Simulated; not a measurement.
# NiH2, a composed functional: a self-consistent calculation at fixed positions

Program: an electronic-structure code (development build), plane waves with its own PAW datasets. The cell is a known structure type with other elements put in, then strained and with its atoms displaced. It was generated, and needn't be a real material.

## Input

Lengths are in Å, energies in eV and positions fractional. Keys for the starting density, mixing and convergence are left out.

```yaml
crystal:
  lattice:
    - [-0.018519, 2.05436, 2.084963]
    - [2.121717, -0.078749, 2.145193]
    - [2.107096, 2.099969, -0.064127]
  atoms:
    - { symbol: Ni, position: [0.957072, 0.977947, 0.00609] }
    - { symbol: H, position: [0.251691, 0.273392, 0.270465] }
    - { symbol: H, position: [0.75169, 0.769567, 0.763391] }
kpoints:
  mp_grid: { grid: [5, 4, 4], shift: [0, 0, 0] }
magnetization:
  spin_polarized: false
scf:
  occupations: { method: fermi_dirac, width: 0.0197 }
hamiltonian:
  pseudopotentials: { kind: paw }
  xc: { preset: r2scan0, exx: 0.19 }
basis:
  ecutwfc: 500
```

## Result

The hybrid ran on the mesh above. Its free energy and density were then corrected to a 7×7×7 mesh, by adding the change that an r2SCAN run showed between the two meshes.

- Free energy: -5874.3167 eV per cell, -1958.1056 eV per atom (its zero depends on the PAW datasets)
- Valence electrons: 20
- k-points at the start of the run: 42
- Spin: not polarised

Electrons near each atom are the smooth valence density's integral over a sphere (radii in Å: Ni 1.38, H 0.66). The spheres may overlap, only waves up to 11 Å⁻¹ are summed, and the values aren't ionic charges.

| Atom | Electrons |
|---|---|
| Ni 1 | 17.78 |
| H 2 | 0.65 |
| H 3 | 0.67 |

Long-wave Fourier components of the smooth valence density, as its integral over the cell times exp(-iG·r), in electrons:

| h k l | d, Å | Re | Im |
|---|---|---|---|
| 0 1 0 | 2.517 | 12.3 | 1.74 |
| 0 0 1 | 2.494 | 12.3 | -0.46 |
| 1 0 0 | 2.424 | 11.7 | 3.26 |
| 1 1 1 | 2.396 | 11.2 | 4.39 |
| 1 1 0 | 2.144 | 9.32 | 4.61 |
| 0 1 1 | 2.123 | 10.1 | 1.36 |
| 1 0 1 | 2.114 | 9.84 | 2.67 |
| 0 1 -1 | 1.551 | 8.61 | 1.43 |
| 1 0 -1 | 1.511 | 8.07 | 2.45 |
| 1 -1 0 | 1.510 | 8.38 | 1.10 |
| 1 2 1 | 1.507 | 7.39 | 3.68 |
| 1 1 2 | 1.486 | 7.83 | 2.37 |
| 2 1 1 | 1.463 | 6.58 | 4.45 |
| 1 2 0 | 1.312 | 5.61 | 3.41 |

This state isn't known to be the ground state.
